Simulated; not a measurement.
# F8Na2Au2, r2SCAN: a self-consistent calculation at fixed positions

Program: an electronic-structure code (development build), plane waves with its own PAW datasets. The cell is a slab in vacuum. It was generated, and needn't be a real material.

## Input

Lengths are in Å, energies in eV and positions fractional. Keys for the starting density, mixing and convergence are left out.

```yaml
crystal:
  lattice:
    - [5.692014, 0.0, 0.0]
    - [2.764173, 5.992773, 0.0]
    - [0.0, 0.0, 17.071518]
  atoms:
    - { symbol: F, position: [0.279629, 0.811263, 0.034689] }
    - { symbol: F, position: [0.273562, 0.013358, 0.160549] }
    - { symbol: F, position: [0.807007, 0.035244, 0.220735] }
    - { symbol: F, position: [0.817012, 0.802794, 0.067079] }
    - { symbol: F, position: [0.305886, 0.732407, 0.281768] }
    - { symbol: F, position: [0.568977, 0.486718, 0.134575] }
    - { symbol: F, position: [0.084426, 0.411541, 0.094514] }
    - { symbol: F, position: [0.854579, 0.638758, 0.222936] }
    - { symbol: Na, position: [0.118023, 0.760014, 0.128172] }
    - { symbol: Na, position: [0.75295, 0.522948, 0.001754] }
    - { symbol: Au, position: [0.804761, 0.37246, 0.238837] }
    - { symbol: Au, position: [0.473838, 0.112472, 0.074164] }
kpoints:
  mp_grid: { grid: [4, 3, 1], shift: [0.5, 0.5, 0.0] }
magnetization:
  spin_polarized: false
scf:
  occupations: { method: fermi_dirac }
  lower_state_search: "off"
hamiltonian:
  pseudopotentials: { kind: paw }
  xc: r2scan
basis:
  ecutwfc: 500
```

## Result

- Free energy: -35771.0397 eV per cell, -2980.9200 eV per atom (its zero depends on the PAW datasets)
- Energy extrapolated to zero smearing: -35770.8766 eV per cell
- Valence electrons: 112
- k-points at the start of the run: 6
- Spin: not polarised

Electrons near each atom are the smooth valence density's integral over a sphere (radii in Å: F 0.96, Na 1.40, Au 1.40). The spheres may overlap, only waves up to 11 Å⁻¹ are summed, and the values aren't ionic charges.

| Atom | Electrons |
|---|---|
| F 1 | 6.64 |
| F 2 | 6.56 |
| F 3 | 6.56 |
| F 4 | 6.66 |
| F 5 | 6.45 |
| F 6 | 6.58 |
| F 7 | 6.60 |
| F 8 | 6.65 |
| Na 9 | 8.85 |
| Na 10 | 8.17 |
| Au 11 | 17.49 |
| Au 12 | 17.38 |

Long-wave Fourier components of the smooth valence density, as the integral over the cell of the density times exp(-iG·r), in electrons:

| h k l | d, Å | Re | Im |
|---|---|---|---|
| 0 0 1 | 17.072 | 61.2 | -73.6 |
| 0 0 2 | 8.536 | -8.42 | -54.9 |
| 0 1 0 | 5.993 | -5.53 | 5.39 |
| 0 0 3 | 5.691 | -7.61 | -10.5 |
| 0 1 1 | 5.654 | 3.03 | 9.06 |
| 0 1 -1 | 5.654 | 1.53 | -0.88 |
| 1 0 0 | 5.169 | -0.13 | 11.9 |
| 1 1 0 | 5.114 | 0.19 | -12.2 |
| 1 0 1 | 4.947 | 4.40 | -4.41 |
| 1 0 -1 | 4.947 | -16.5 | 5.67 |
| 0 1 2 | 4.905 | 7.77 | -0.95 |
| 0 1 -2 | 4.905 | 8.56 | 11.3 |
| 1 1 1 | 4.899 | -20.2 | -7.93 |
| 1 1 -1 | 4.899 | -2.65 | 6.14 |

This state isn't known to be the ground state.
